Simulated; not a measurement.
# Hf2Au, PBE: a self-consistent calculation at fixed positions

Program: an electronic-structure code (development build), plane waves with its own PAW datasets. The cell matches entry 1510176 of the Crystallography Open Database, at 1.047 times its volume per atom.

## Input

Lengths are in Å, energies in eV and positions fractional. Keys for the starting density, mixing and convergence are left out.

```yaml
crystal:
  lattice:
    - [0.0, 3.28079, 0.0]
    - [3.28079, 0.0, 0.0]
    - [1.640395, 1.640395, -5.892455]
  atoms:
    - { symbol: Hf, position: [0.34, 0.34, 0.32] }
    - { symbol: Hf, position: [0.66, 0.66, 0.68] }
    - { symbol: Au, position: [0.0, 0.0, 0.0] }
kpoints:
  mp_grid: { grid: [6, 6, 3], shift: [0.0, 0.0, 0.5] }
magnetization:
  spin_polarized: false
scf:
  occupations: { method: fermi_dirac }
  lower_state_search: "off"
hamiltonian:
  pseudopotentials: { kind: paw }
  xc: pbe
basis:
  ecutwfc: 420
```

## Result

- Free energy: -44593.3481 eV per cell, -14864.4494 eV per atom (its zero depends on the PAW datasets)
- Energy extrapolated to zero smearing: -44593.3197 eV per cell
- Valence electrons: 71
- k-points at the start of the run: 34
- Spin: not polarised

Electrons near each atom are the smooth valence density's integral over a sphere (radii in Å: Hf 1.40, Au 1.40). The spheres may overlap, only waves up to 11 Å⁻¹ are summed, and the values aren't ionic charges.

| Atom | Electrons |
|---|---|
| Hf 1 | 23.89 |
| Hf 2 | 23.89 |
| Au 3 | 17.94 |

Long-wave Fourier components of the smooth valence density, as its integral over the cell times exp(-iG·r), in electrons:

| h k l | d, Å | Re | Im |
|---|---|---|---|
| 0 0 1 | 5.893 | -3.08 | 0.00 |
| 0 1 0 | 3.161 | -6.94 | 0.00 |
| 0 1 1 | 3.161 | -6.94 | 0.00 |
| 1 0 0 | 3.161 | -6.94 | 0.00 |
| 1 0 1 | 3.161 | -6.94 | 0.00 |
| 0 0 2 | 2.946 | -10.2 | 0.00 |
| 0 1 2 | 2.518 | 39.9 | 0.00 |
| 0 1 -1 | 2.518 | 39.9 | 0.00 |
| 1 0 2 | 2.518 | 39.9 | 0.00 |
| 1 0 -1 | 2.518 | 39.9 | 0.00 |
| 1 1 1 | 2.320 | 37.1 | 0.00 |
| 1 -1 0 | 2.320 | 37.1 | 0.00 |
| 1 1 0 | 2.159 | -3.26 | 0.00 |
| 1 1 2 | 2.159 | -3.26 | 0.00 |

This state isn't known to be the ground state.
